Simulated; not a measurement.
# Os2B4, a composed functional: a self-consistent calculation at fixed positions

Program: an electronic-structure code (development build), plane waves with its own PAW datasets. The cell is strained, with displaced atoms. It was generated, and needn't be a real material.

## Input

Lengths are in Å, energies in eV and positions fractional. Keys for the starting density, mixing and convergence are left out.

```yaml
crystal:
  lattice:
    - [4.926612, -0.010845, -0.011775]
    - [-0.00665, 2.80451, -0.060918]
    - [-0.010246, -0.086455, 4.122552]
  atoms:
    - { symbol: Os, position: [0.02814, 0.936627, 0.135478] }
    - { symbol: Os, position: [0.485131, 0.486381, 0.914077] }
    - { symbol: B, position: [0.803605, 0.985186, 0.669915] }
    - { symbol: B, position: [0.161227, 0.961201, 0.662076] }
    - { symbol: B, position: [0.300107, 0.506153, 0.394316] }
    - { symbol: B, position: [0.702746, 0.513968, 0.318265] }
kpoints:
  mp_grid: { grid: [4, 6, 5], shift: [0.5, 0.0, 0.5] }
magnetization:
  spin_polarized: false
scf:
  occupations: { method: methfessel_paxton, width: 0.0307 }
  lower_state_search: "off"
hamiltonian:
  pseudopotentials: { kind: paw }
  xc: { exchange: { pbe: 0.15, slater: 0.85 }, correlation: vwn5 }
basis:
  ecutwfc: 420
```

## Result

- Free energy: -22949.0078 eV per cell, -3824.8346 eV per atom (its zero depends on the PAW datasets)
- Energy extrapolated to zero smearing: -22949.0078 eV per cell
- Valence electrons: 44
- k-points at the start of the run: 60
- Spin: not polarised

Electrons near each atom are the smooth valence density's integral over a sphere (radii in Å: Os 1.40, B 1.15). The spheres may overlap, only waves up to 11 Å⁻¹ are summed, and the values aren't ionic charges.

| Atom | Electrons |
|---|---|
| Os 1 | 15.47 |
| Os 2 | 15.35 |
| B 3 | 3.04 |
| B 4 | 3.38 |
| B 5 | 3.27 |
| B 6 | 3.19 |

Long-wave Fourier components of the smooth valence density, as the integral over the cell of the density times exp(-iG·r), in electrons:

| h k l | d, Å | Re | Im |
|---|---|---|---|
| 1 0 0 | 4.926 | 0.42 | -3.23 |
| 0 0 1 | 4.120 | 13.4 | -2.40 |
| 1 0 -1 | 3.168 | -1.58 | 8.87 |
| 1 0 1 | 3.152 | -2.64 | -11.5 |
| 0 1 0 | 2.803 | -0.67 | 3.18 |
| 2 0 0 | 2.463 | 11.1 | -1.44 |
| 1 -1 0 | 2.441 | 14.3 | -3.85 |
| 1 1 0 | 2.431 | 15.2 | 3.01 |
| 0 1 -1 | 2.365 | -3.67 | 6.34 |
| 0 1 1 | 2.272 | 0.56 | -4.18 |
| 1 -1 1 | 2.133 | 5.16 | -2.82 |
| 1 1 -1 | 2.131 | 7.92 | 2.40 |
| 2 0 -1 | 2.119 | 11.2 | 0.54 |
| 2 0 1 | 2.110 | 7.18 | -1.44 |

This state isn't known to be the ground state.
